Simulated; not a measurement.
# YSb, PBE: a self-consistent calculation at fixed positions

Program: an electronic-structure code (development build), plane waves with its own PAW datasets. The cell is a known structure type with other elements put in, at an estimated volume. It was generated, and needn't be a real material.

## Input

Lengths are in Å, energies in eV and positions fractional. Keys for the starting density, mixing and convergence are left out.

```yaml
crystal:
  lattice:
    - [0.0, 3.159412, 3.159412]
    - [3.159412, 0.0, 3.159412]
    - [3.159412, 3.159412, 0.0]
  atoms:
    - { symbol: "Y", position: [0.0, 0.0, 0.0] }
    - { symbol: Sb, position: [0.5, 0.5, 0.5] }
kpoints:
  mp_grid: { grid: [5, 5, 5], shift: [0.0, 0.0, 0.0] }
magnetization:
  spin_polarized: false
scf:
  occupations: { method: fermi_dirac, width: 0.011 }
  lower_state_search: "off"
hamiltonian:
  pseudopotentials: { kind: paw }
  xc: pbe
basis:
  ecutwfc: 420
```

## Result

- Free energy: -10335.4747 eV per cell, -5167.7374 eV per atom (its zero depends on the PAW datasets)
- Energy extrapolated to zero smearing: -10335.4744 eV per cell
- Valence electrons: 26
- k-points at the start of the run: 10
- Spin: not polarised

Electrons near each atom are the smooth valence density's integral over a sphere (radii in Å: Y 1.40, Sb 1.40). The spheres may overlap, only waves up to 11 Å⁻¹ are summed, and the values aren't ionic charges.

| Atom | Electrons |
|---|---|
| Y 1 | 8.76 |
| Sb 2 | 13.25 |

Long-wave Fourier components of the smooth valence density, as its integral over the cell times exp(-iG·r), in electrons:

| h k l | d, Å | Re | Im |
|---|---|---|---|
| 0 0 1 | 3.648 | -4.03 | 0.00 |
| 0 1 0 | 3.648 | -4.03 | 0.00 |
| 1 0 0 | 3.648 | -4.03 | 0.00 |
| 1 1 1 | 3.648 | -4.03 | 0.00 |
| 0 1 1 | 3.159 | 14.8 | 0.00 |
| 1 0 1 | 3.159 | 14.8 | 0.00 |
| 1 1 0 | 3.159 | 14.8 | 0.00 |
| 0 1 -1 | 2.234 | 10.1 | 0.00 |
| 1 0 -1 | 2.234 | 10.1 | 0.00 |
| 1 1 2 | 2.234 | 10.1 | 0.00 |
| 1 2 1 | 2.234 | 10.1 | 0.00 |
| 1 -1 0 | 2.234 | 10.1 | 0.00 |
| 2 1 1 | 2.234 | 10.1 | 0.00 |
| 0 1 2 | 1.905 | -2.83 | 0.00 |

This state isn't known to be the ground state.
